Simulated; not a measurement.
# Ba2Al2Ge2H2, a composed functional: a self-consistent calculation at fixed positions

Program: an electronic-structure code (development build), plane waves with its own PAW datasets. The cell is a known structure type with other elements put in, at an estimated volume, with no exact symmetry. It was generated, and needn't be a real material.

## Input

Lengths are in Å, energies in eV and positions fractional. Keys for the starting density, mixing and convergence are left out.

```yaml
crystal:
  lattice:
    - [2.09067098, 3.62189614, -4.93942678]
    - [-2.2126089, 3.86147282, 0.12203988]
    - [1.99964691, 3.90769462, 5.10768451]
  atoms:
    - { symbol: Ba, position: [0.006864, 0.991273, 0.996866] }
    - { symbol: Ba, position: [0.512523, 0.971218, 0.519015] }
    - { symbol: Al, position: [0.064726, 0.6748, 0.601715] }
    - { symbol: Al, position: [0.57512, 0.667994, 0.109378] }
    - { symbol: Ge, position: [0.430899, 0.371532, 0.881852] }
    - { symbol: Ge, position: [0.944922, 0.315897, 0.398047] }
    - { symbol: H, position: [0.391716, 0.658735, 0.271926] }
    - { symbol: H, position: [0.894173, 0.652497, 0.772214] }
kpoints:
  mp_grid: { grid: [3, 5, 3], shift: [0.5, 0.0, 0.0] }
magnetization:
  spin_polarized: false
scf:
  occupations: { method: fermi_dirac }
  lower_state_search: "off"
hamiltonian:
  pseudopotentials: { kind: paw }
  xc: { exchange: rpbe, correlation: vwn5 }
basis:
  ecutwfc: 420
```

## Result

- Free energy: -21865.2366 eV per cell, -2733.1546 eV per atom (its zero depends on the PAW datasets)
- Energy extrapolated to zero smearing: -21865.2354 eV per cell
- Valence electrons: 56
- k-points at the start of the run: 23
- Spin: not polarised

Electrons near each atom are the smooth valence density's integral over a sphere (radii in Å: Ba 1.40, Al 1.40, Ge 1.40, H 0.66). The spheres may overlap, only waves up to 11 Å⁻¹ are summed, and the values aren't ionic charges.

| Atom | Electrons |
|---|---|
| Ba 1 | 7.45 |
| Ba 2 | 7.46 |
| Al 3 | 2.32 |
| Al 4 | 2.20 |
| Ge 5 | 13.17 |
| Ge 6 | 13.19 |
| H 7 | 0.73 |
| H 8 | 0.75 |

Long-wave Fourier components of the smooth valence density, as its integral over the cell times exp(-iG·r), in electrons:

| h k l | d, Å | Re | Im |
|---|---|---|---|
| 0 0 1 | 5.934 | -0.83 | 1.93 |
| 1 0 0 | 5.864 | 0.48 | -0.68 |
| 1 0 -1 | 5.017 | -12.1 | 5.05 |
| 0 1 1 | 4.152 | -2.81 | -0.25 |
| 1 1 0 | 3.982 | 2.89 | -1.08 |
| 1 1 1 | 3.806 | -2.60 | 16.2 |
| 0 1 0 | 3.785 | -4.43 | -13.7 |
| 1 0 1 | 3.646 | -2.70 | -17.0 |
| 0 1 2 | 3.116 | 23.1 | -14.6 |
| 1 -1 -1 | 3.084 | 11.4 | -18.9 |
| 1 0 -2 | 3.055 | 0.99 | -0.23 |
| 2 0 -1 | 3.026 | -0.10 | 0.40 |
| 0 0 2 | 2.967 | 8.95 | 17.8 |
| 1 1 -1 | 2.963 | 22.4 | 13.5 |

This state isn't known to be the ground state.
